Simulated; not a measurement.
# Tm4Pb2Pd4, PBE: a self-consistent calculation at fixed positions

Program: an electronic-structure code (development build), plane waves with its own PAW datasets. The cell is strained, with displaced atoms. It was generated, and needn't be a real material.

## Input

Lengths are in Å, energies in eV and positions fractional. Keys for the starting density, mixing and convergence are left out.

```yaml
crystal:
  lattice:
    - [7.872317, -0.018103, 0.022614]
    - [-0.018103, 7.847506, 0.020161]
    - [0.010541, 0.009397, 3.648843]
  atoms:
    - { symbol: Tm, position: [0.1762, 0.661552, 0.448042], spin: 2.0 }
    - { symbol: Tm, position: [0.341407, 0.183124, 0.466308], spin: -2.0 }
    - { symbol: Tm, position: [0.8481, 0.331835, 0.441487], spin: 2.0 }
    - { symbol: Tm, position: [0.687414, 0.818037, 0.440566], spin: -2.0 }
    - { symbol: Pb, position: [0.007143, 0.987512, 0.009248] }
    - { symbol: Pb, position: [0.510429, 0.489442, 0.982963] }
    - { symbol: Pd, position: [0.344869, 0.893191, 0.015034], spin: 1.0 }
    - { symbol: Pd, position: [0.106058, 0.37797, 0.039552], spin: -1.0 }
    - { symbol: Pd, position: [0.647812, 0.142636, 0.994166], spin: 1.0 }
    - { symbol: Pd, position: [0.873525, 0.645245, 0.015944], spin: -1.0 }
kpoints:
  mp_grid: { grid: [3, 3, 5], shift: [0.5, 0.5, 0.0] }
magnetization:
  spin_polarized: true
scf:
  occupations: { method: gaussian, width: 0.2754 }
hamiltonian:
  pseudopotentials: { kind: paw }
  xc: pbe
basis:
  ecutwfc: 420
```

## Result

- Free energy: -103357.1173 eV per cell, -10335.7117 eV per atom (its zero depends on the PAW datasets)
- Energy extrapolated to zero smearing: -103356.5975 eV per cell
- Valence electrons: 192
- k-points at the start of the run: 23
- Spin: collinear
- Total spin moment of the cell: about 0.1 μB

Electrons near each atom are the smooth valence density's integral over a sphere (radii in Å: Tm 1.40, Pb 1.40, Pd 1.40). The spheres may overlap, only waves up to 11 Å⁻¹ are summed, and the values aren't ionic charges. The spin moments are the program's own, from other spheres that don't overlap.

| Atom | Electrons | Spin moment, μB |
|---|---|---|
| Tm 1 | 20.93 | 1.40 |
| Tm 2 | 20.88 | -1.39 |
| Tm 3 | 21.02 | 1.42 |
| Tm 4 | 20.93 | -1.39 |
| Pb 5 | 12.11 | 0.00 |
| Pb 6 | 12.06 | 0.00 |
| Pd 7 | 17.32 | 0.00 |
| Pd 8 | 17.44 | 0.01 |
| Pd 9 | 17.31 | 0.00 |
| Pd 10 | 17.44 | 0.00 |

Long-wave Fourier components of the smooth valence density, as its integral over the cell times exp(-iG·r), in electrons:

| h k l | d, Å | Re | Im |
|---|---|---|---|
| 1 0 0 | 7.872 | 7.62 | 1.55 |
| 0 1 0 | 7.847 | -2.96 | -1.41 |
| 1 -1 0 | 5.571 | -23.6 | -5.36 |
| 1 1 0 | 5.545 | -24.3 | 2.91 |
| 2 0 0 | 3.936 | -24.0 | 4.14 |
| 0 2 0 | 3.924 | -25.2 | 2.63 |
| 0 0 1 | 3.649 | 4.93 | -26.9 |
| 2 -1 0 | 3.525 | -22.3 | 14.6 |
| 1 -2 0 | 3.518 | 10.6 | -14.2 |
| 2 1 0 | 3.512 | 6.65 | -6.91 |
| 1 2 0 | 3.505 | -10.4 | -2.76 |
| 1 0 1 | 3.318 | 2.89 | -3.90 |
| 0 1 1 | 3.315 | 5.83 | 3.22 |
| 1 0 -1 | 3.303 | 2.24 | 7.97 |

This state isn't known to be the ground state. An open f shell has many self-consistent states, and a run often ends in a higher one.
